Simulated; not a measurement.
# Sb4Os2, PBE0: a self-consistent calculation at fixed positions

Program: an electronic-structure code (development build), plane waves with its own PAW datasets. The cell is strained, with displaced atoms. It was generated, and needn't be a real material.

## Input

Lengths are in Å, energies in eV and positions fractional. Keys for the starting density, mixing and convergence are left out.

```yaml
crystal:
  lattice:
    - [6.043489, 0.028514, -0.015286]
    - [0.032088, 6.467664, -0.103449]
    - [-0.008264, -0.049695, 3.279994]
  atoms:
    - { symbol: Sb, position: [0.182413, 0.35315, 0.013387] }
    - { symbol: Sb, position: [0.832223, 0.63311, 0.00649] }
    - { symbol: Sb, position: [0.689268, 0.141047, 0.495444] }
    - { symbol: Sb, position: [0.322986, 0.868564, 0.485265] }
    - { symbol: Os, position: [0.000568, 0.002795, 0.00135] }
    - { symbol: Os, position: [0.488412, 0.498397, 0.50827] }
kpoints:
  mp_grid: { grid: [2, 2, 3], shift: [0, 0, 0] }
magnetization:
  spin_polarized: false
scf:
  occupations: { method: cold, width: 0.0217 }
hamiltonian:
  pseudopotentials: { kind: paw }
  xc: pbe0
basis:
  ecutwfc: 420
```

## Result

The hybrid ran on the mesh above. Its free energy and density were then corrected to a 3×3×6 mesh, by adding the change that a PBE run showed between the two meshes.

- Free energy: -48718.7747 eV per cell, -8119.7958 eV per atom (its zero depends on the PAW datasets)
- Valence electrons: 92
- k-points at the start of the run: 8
- Spin: not polarised

Electrons near each atom are the smooth valence density's integral over a sphere (radii in Å: Sb 1.40, Os 1.40). The spheres may overlap, only waves up to 11 Å⁻¹ are summed, and the values aren't ionic charges.

| Atom | Electrons |
|---|---|
| Sb 1 | 13.33 |
| Sb 2 | 13.21 |
| Sb 3 | 13.28 |
| Sb 4 | 13.26 |
| Os 5 | 15.06 |
| Os 6 | 14.95 |

Long-wave Fourier components of the smooth valence density, as its integral over the cell times exp(-iG·r), in electrons:

| h k l | d, Å | Re | Im |
|---|---|---|---|
| 0 1 0 | 6.465 | 0.47 | -1.62 |
| 1 0 0 | 6.043 | 1.19 | -1.20 |
| 1 1 0 | 4.436 | 11.8 | 0.18 |
| 1 -1 0 | 4.394 | 11.6 | 0.34 |
| 0 0 1 | 3.279 | 0.03 | -1.91 |
| 0 2 0 | 3.233 | 13.3 | -0.28 |
| 2 0 0 | 3.022 | -4.10 | 3.14 |
| 0 1 -1 | 2.962 | -4.67 | 0.41 |
| 0 1 1 | 2.888 | -4.55 | -0.72 |
| 1 0 -1 | 2.888 | 33.3 | 0.56 |
| 1 0 1 | 2.876 | 31.5 | -0.57 |
| 1 2 0 | 2.862 | 29.6 | -2.24 |
| 1 -2 0 | 2.839 | -30.1 | 1.67 |
| 2 1 0 | 2.748 | -20.3 | 0.44 |

This state isn't known to be the ground state.
